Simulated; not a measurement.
# As4Nd2Lu4, a composed functional: a self-consistent calculation at fixed positions

Program: an electronic-structure code (development build), plane waves with its own PAW datasets. The cell is a known structure type with other elements put in, at an estimated volume. It was generated, and needn't be a real material.

## Input

Lengths are in Å, energies in eV and positions fractional. Keys for the starting density, mixing and convergence are left out.

```yaml
crystal:
  lattice:
    - [4.466004, 0.0, 0.0]
    - [0.0, 4.466004, 0.0]
    - [0.0, 0.0, 10.880849]
  atoms:
    - { symbol: As, position: [0.75, 0.25, 0.5] }
    - { symbol: As, position: [0.25, 0.75, 0.5] }
    - { symbol: As, position: [0.25, 0.25, 0.8764] }
    - { symbol: As, position: [0.75, 0.75, 0.1236] }
    - { symbol: Nd, position: [0.25, 0.25, 0.2423] }
    - { symbol: Nd, position: [0.75, 0.75, 0.7577] }
    - { symbol: Lu, position: [0.75, 0.25, 0.0] }
    - { symbol: Lu, position: [0.25, 0.75, 0.0] }
    - { symbol: Lu, position: [0.25, 0.25, 0.6261] }
    - { symbol: Lu, position: [0.75, 0.75, 0.3739] }
kpoints:
  mp_grid: { grid: [4, 4, 2], shift: [0.5, 0.5, 0.0] }
magnetization:
  spin_polarized: false
scf:
  occupations: { method: fermi_dirac }
  lower_state_search: "off"
hamiltonian:
  pseudopotentials: { kind: paw }
  xc: { exchange: { b88: 0.43, rpbe: 0.57 }, correlation: vwn5 }
basis:
  ecutwfc: 420
```

## Result

- Free energy: -93791.1862 eV per cell, -9379.1186 eV per atom (its zero depends on the PAW datasets)
- Energy extrapolated to zero smearing: -93790.5074 eV per cell
- Valence electrons: 188
- k-points at the start of the run: 6
- Spin: not polarised

Electrons near each atom are the smooth valence density's integral over a sphere (radii in Å: As 1.40, Nd 1.40, Lu 1.40). The spheres may overlap, only waves up to 11 Å⁻¹ are summed, and the values aren't ionic charges.

| Atom | Electrons |
|---|---|
| As 1 | 14.49 |
| As 2 | 14.49 |
| As 3 | 14.59 |
| As 4 | 14.59 |
| Nd 5 | 11.61 |
| Nd 6 | 11.61 |
| Lu 7 | 23.40 |
| Lu 8 | 23.40 |
| Lu 9 | 23.26 |
| Lu 10 | 23.26 |

Long-wave Fourier components of the smooth valence density, as its integral over the cell times exp(-iG·r), in electrons:

| h k l | d, Å | Re | Im |
|---|---|---|---|
| 0 0 1 | 10.881 | 7.36 | 0.00 |
| 0 0 2 | 5.440 | 48.7 | 0.00 |
| 0 1 1 | 4.131 | 27.4 | 0.00 |
| 0 1 -1 | 4.131 | -27.4 | 0.00 |
| 1 0 1 | 4.131 | 27.4 | 0.00 |
| 1 0 -1 | 4.131 | -27.4 | 0.00 |
| 0 0 3 | 3.627 | 24.8 | 0.00 |
| 0 1 2 | 3.452 | -16.6 | 0.00 |
| 0 1 -2 | 3.452 | 16.6 | 0.00 |
| 1 0 2 | 3.452 | -16.6 | 0.00 |
| 1 0 -2 | 3.452 | 16.6 | 0.00 |
| 1 1 0 | 3.158 | -14.0 | 0.00 |
| 1 -1 0 | 3.158 | 14.0 | 0.00 |
| 1 1 1 | 3.033 | 23.2 | 0.00 |

A later search on this cell and these settings reached a state 5.3 meV per atom lower, so the state above isn't the ground state.
